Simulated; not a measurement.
# SrMg2Bi2, PBE: a self-consistent calculation at fixed positions

Program: an electronic-structure code (development build), plane waves with its own PAW datasets. The cell is a known structure type with other elements put in, at an estimated volume. It was generated, and needn't be a real material.

## Input

Lengths are in Å, energies in eV and positions fractional. Keys for the starting density, mixing and convergence are left out.

```yaml
crystal:
  lattice:
    - [4.861212, 0.0, 0.0]
    - [-2.430606, 4.209935, 0.0]
    - [0.0, 0.0, 7.874101]
  atoms:
    - { symbol: Sr, position: [0.0, 0.0, 0.0] }
    - { symbol: Mg, position: [0.3333, 0.6667, 0.6301] }
    - { symbol: Mg, position: [0.6667, 0.3333, 0.3699] }
    - { symbol: Bi, position: [0.3333, 0.6667, 0.2413] }
    - { symbol: Bi, position: [0.6667, 0.3333, 0.7587] }
kpoints:
  mp_grid: { grid: [4, 4, 3], shift: [0.0, 0.0, 0.5] }
magnetization:
  spin_polarized: false
scf:
  occupations: { method: fermi_dirac }
  lower_state_search: "off"
hamiltonian:
  pseudopotentials: { kind: paw }
  xc: pbe
basis:
  ecutwfc: 420
```

## Result

- Free energy: -32187.8172 eV per cell, -6437.5634 eV per atom (its zero depends on the PAW datasets)
- Energy extrapolated to zero smearing: -32187.8161 eV per cell
- Valence electrons: 60
- k-points at the start of the run: 17
- Spin: not polarised

Electrons near each atom are the smooth valence density's integral over a sphere (radii in Å: Sr 1.40, Mg 1.40, Bi 1.40). The spheres may overlap, only waves up to 11 Å⁻¹ are summed, and the values aren't ionic charges.

| Atom | Electrons |
|---|---|
| Sr 1 | 8.01 |
| Mg 2 | 8.81 |
| Mg 3 | 8.81 |
| Bi 4 | 13.02 |
| Bi 5 | 13.02 |

Long-wave Fourier components of the smooth valence density, as its integral over the cell times exp(-iG·r), in electrons:

| h k l | d, Å | Re | Im |
|---|---|---|---|
| 0 0 1 | 7.874 | -2.62 | 0.00 |
| 0 1 0 | 4.210 | -12.4 | 0.00 |
| 1 0 0 | 4.210 | -12.4 | 0.00 |
| 1 -1 0 | 4.210 | -12.4 | 0.00 |
| 0 0 2 | 3.937 | -15.2 | 0.00 |
| 0 1 1 | 3.713 | 17.5 | 0.00 |
| 0 1 -1 | 3.713 | 3.31 | 0.00 |
| 1 0 1 | 3.713 | 3.31 | 0.00 |
| 1 0 -1 | 3.713 | 17.5 | 0.00 |
| 1 -1 1 | 3.713 | 17.5 | 0.00 |
| 1 -1 -1 | 3.713 | 3.31 | 0.00 |
| 0 1 2 | 2.876 | 25.7 | 0.00 |
| 0 1 -2 | 2.876 | -1.07 | 0.00 |
| 1 0 2 | 2.876 | -1.07 | 0.00 |

This state isn't known to be the ground state.
